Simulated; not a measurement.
# Ba2Al2F8, PBE: a self-consistent calculation at fixed positions

Program: an electronic-structure code (development build), plane waves with its own PAW datasets. The cell is disordered. It was generated, and needn't be a real material.

## Input

Lengths are in Å, energies in eV and positions fractional. Keys for the starting density, mixing and convergence are left out.

```yaml
crystal:
  lattice:
    - [4.504662, -0.040015, 0.909758]
    - [-0.826232, 6.664036, 0.182005]
    - [0.740553, -0.264735, 5.344994]
  atoms:
    - { symbol: Ba, position: [0.891663, 0.690975, 0.808419] }
    - { symbol: Ba, position: [0.259419, 0.146638, 0.434155] }
    - { symbol: Al, position: [0.532351, 0.276144, 0.864194] }
    - { symbol: Al, position: [0.597247, 0.773022, 0.394975] }
    - { symbol: F, position: [0.667053, 0.016989, 0.674084] }
    - { symbol: F, position: [0.334077, 0.53032, 0.305168] }
    - { symbol: F, position: [0.255735, 0.901202, 0.039193] }
    - { symbol: F, position: [0.09669, 0.747135, 0.2899] }
    - { symbol: F, position: [0.731352, 0.402915, 0.499577] }
    - { symbol: F, position: [0.654794, 0.027083, 0.990276] }
    - { symbol: F, position: [0.405572, 0.515102, 0.610505] }
    - { symbol: F, position: [0.11609, 0.359626, 0.872241] }
kpoints:
  mp_grid: { grid: [4, 3, 4], shift: [0.0, 0.5, 0.5] }
magnetization:
  spin_polarized: false
scf:
  occupations: { method: fermi_dirac }
  lower_state_search: "off"
hamiltonian:
  pseudopotentials: { kind: paw }
  xc: pbe
basis:
  ecutwfc: 420
```

## Result

- Free energy: -19434.0260 eV per cell, -1619.5022 eV per atom (its zero depends on the PAW datasets)
- Energy extrapolated to zero smearing: -19433.9441 eV per cell
- Valence electrons: 82
- k-points at the start of the run: 24
- Spin: not polarised

Electrons near each atom are the smooth valence density's integral over a sphere (radii in Å: Ba 1.40, Al 1.40, F 0.96). The spheres may overlap, only waves up to 11 Å⁻¹ are summed, and the values aren't ionic charges.

| Atom | Electrons |
|---|---|
| Ba 1 | 7.46 |
| Ba 2 | 7.45 |
| Al 3 | 2.22 |
| Al 4 | 2.10 |
| F 5 | 6.79 |
| F 6 | 6.74 |
| F 7 | 6.76 |
| F 8 | 6.74 |
| F 9 | 6.77 |
| F 10 | 6.80 |
| F 11 | 6.87 |
| F 12 | 6.72 |

Long-wave Fourier components of the smooth valence density, as its integral over the cell times exp(-iG·r), in electrons:

| h k l | d, Å | Re | Im |
|---|---|---|---|
| 0 1 0 | 6.666 | -2.65 | 2.70 |
| 0 0 1 | 5.099 | -4.77 | 4.51 |
| 1 0 0 | 4.307 | -4.17 | -7.29 |
| 0 1 1 | 4.055 | 20.0 | 4.95 |
| 0 1 -1 | 4.045 | 6.76 | 4.34 |
| 1 0 1 | 4.002 | -7.52 | -2.37 |
| 1 -1 0 | 3.829 | -5.37 | 1.92 |
| 1 -1 1 | 3.606 | -17.0 | 5.18 |
| 1 1 0 | 3.438 | 1.29 | 12.3 |
| 0 2 0 | 3.333 | 13.9 | 3.73 |
| 1 1 1 | 3.279 | -11.4 | -11.2 |
| 1 0 -1 | 2.860 | 17.2 | -0.78 |
| 1 -2 0 | 2.800 | -20.5 | -0.42 |
| 0 2 1 | 2.793 | -4.52 | 11.3 |

This state isn't known to be the ground state.
